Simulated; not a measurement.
# Cm2O2, PBE: a self-consistent calculation at fixed positions

Program: an electronic-structure code (development build), plane waves with its own PAW datasets. The cell is strained, with displaced atoms. It was generated, and needn't be a real material.

## Input

Lengths are in Å, energies in eV and positions fractional. Keys for the starting density, mixing and convergence are left out.

```yaml
crystal:
  lattice:
    - [-5.193978, 2.595961, 2.61489]
    - [2.615572, -0.008714, 2.660769]
    - [2.601016, 2.598173, 0.005842]
  atoms:
    - { symbol: Cm, position: [0.991303, 0.978786, 0.993381] }
    - { symbol: Cm, position: [0.537407, 0.503242, 0.524855] }
    - { symbol: O, position: [0.227344, 0.719934, 0.776053] }
    - { symbol: O, position: [0.7575, 0.286523, 0.255444] }
kpoints:
  mp_grid: { grid: [3, 6, 6], shift: [0.5, 0.0, 0.0] }
magnetization:
  spin_polarized: false
scf:
  occupations: { method: fermi_dirac }
  lower_state_search: "off"
hamiltonian:
  pseudopotentials: { kind: paw }
  xc: pbe
basis:
  ecutwfc: 420
```

## Result

- Free energy: -33519.5750 eV per cell, -8379.8937 eV per atom (its zero depends on the PAW datasets)
- Energy extrapolated to zero smearing: -33519.0340 eV per cell
- Valence electrons: 48
- k-points at the start of the run: 56
- Spin: not polarised

Electrons near each atom are the smooth valence density's integral over a sphere (radii in Å: Cm 1.40, O 0.95). The spheres may overlap, only waves up to 11 Å⁻¹ are summed, and the values aren't ionic charges.

| Atom | Electrons |
|---|---|
| Cm 1 | 15.49 |
| Cm 2 | 15.49 |
| O 3 | 5.51 |
| O 4 | 5.59 |

Long-wave Fourier components of the smooth valence density, as the integral over the cell of the density times exp(-iG·r), in electrons:

| h k l | d, Å | Re | Im |
|---|---|---|---|
| 1 0 0 | 6.014 | 1.46 | 4.38 |
| 0 1 0 | 3.197 | -2.02 | 1.70 |
| 1 -1 -1 | 3.149 | 0.41 | -0.47 |
| 0 0 1 | 3.142 | 0.73 | 2.02 |
| 1 -1 0 | 3.038 | 10.4 | -3.45 |
| 0 1 1 | 3.024 | 10.3 | 1.04 |
| 1 0 -1 | 3.015 | 10.6 | -1.93 |
| 2 0 0 | 3.007 | 9.48 | -4.17 |
| 1 1 0 | 2.648 | 24.2 | -0.34 |
| 2 -1 -1 | 2.603 | 23.9 | -1.21 |
| 1 0 1 | 2.600 | 23.8 | -2.76 |
| 1 1 1 | 2.404 | -1.37 | 4.80 |
| 2 0 -1 | 2.398 | -1.52 | 2.44 |
| 2 -1 0 | 2.396 | 0.87 | 3.07 |

This state isn't known to be the ground state. Spin polarisation was switched off, and a magnetic state may lie much lower.
